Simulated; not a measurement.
# O3CrNd, a composed functional: a self-consistent calculation at fixed positions

Program: an electronic-structure code (development build), plane waves with its own PAW datasets. The cell is a known structure type with other elements put in, at an estimated volume. It was generated, and needn't be a real material.

## Input

Lengths are in Å, energies in eV and positions fractional. Keys for the starting density, mixing and convergence are left out.

```yaml
crystal:
  lattice:
    - [3.877448, 0.0, 0.0]
    - [0.0, 3.877448, 0.0]
    - [0.0, 0.0, 3.877448]
  atoms:
    - { symbol: O, position: [0.5, 0.5, 0.0] }
    - { symbol: O, position: [0.0, 0.5, 0.5] }
    - { symbol: O, position: [0.5, 0.0, 0.5] }
    - { symbol: Cr, position: [0.5, 0.5, 0.5], spin: 3.0 }
    - { symbol: Nd, position: [0.0, 0.0, 0.0], spin: -3.0 }
kpoints:
  mp_grid: { grid: [5, 5, 5], shift: [0, 0, 0] }
magnetization:
  spin_polarized: true
scf:
  occupations: { method: fermi_dirac, width: 0.0105 }
hamiltonian:
  pseudopotentials: { kind: paw }
  xc: { preset: r2scan0, exx: 0.272 }
basis:
  ecutwfc: 500
```

## Result

- Free energy: -12436.9938 eV per cell, -2487.3988 eV per atom (its zero depends on the PAW datasets)
- Energy extrapolated to zero smearing: -12436.9938 eV per cell
- Valence electrons: 46
- k-points at the start of the run: 10
- Spin: collinear
- Total spin moment of the cell: about 0.0 μB

Electrons near each atom are the smooth valence density's integral over a sphere (radii in Å: O 0.95, Cr 1.40, Nd 1.40). The spheres may overlap, only waves up to 11 Å⁻¹ are summed, and the values aren't ionic charges. The spin moments are the program's own, from other spheres that don't overlap.

| Atom | Electrons | Spin moment, μB |
|---|---|---|
| O 1 | 5.81 | 0.05 |
| O 2 | 5.81 | 0.05 |
| O 3 | 5.81 | 0.05 |
| Cr 4 | 14.49 | 2.40 |
| Nd 5 | 11.19 | -2.98 |

Long-wave Fourier components of the smooth valence density, as the integral over the cell of the density times exp(-iG·r), in electrons:

| h k l | d, Å | Re | Im |
|---|---|---|---|
| 0 0 1 | 3.877 | -7.42 | 0.00 |
| 0 1 0 | 3.877 | -7.42 | 0.00 |
| 1 0 0 | 3.877 | -7.42 | 0.00 |
| 0 1 1 | 2.742 | 10.1 | 0.00 |
| 0 1 -1 | 2.742 | 10.1 | 0.00 |
| 1 0 1 | 2.742 | 10.1 | 0.00 |
| 1 0 -1 | 2.742 | 10.1 | 0.00 |
| 1 1 0 | 2.742 | 10.1 | 0.00 |
| 1 -1 0 | 2.742 | 10.1 | 0.00 |
| 1 1 1 | 2.239 | 7.30 | 0.00 |
| 1 1 -1 | 2.239 | 7.31 | 0.00 |
| 1 -1 1 | 2.239 | 7.30 | 0.00 |
| 1 -1 -1 | 2.239 | 7.30 | 0.00 |
| 0 0 2 | 1.939 | 18.0 | 0.00 |

This state isn't known to be the ground state. A hybrid can settle in a wrong state on a partly filled d or f shell, so these values are doubtful.
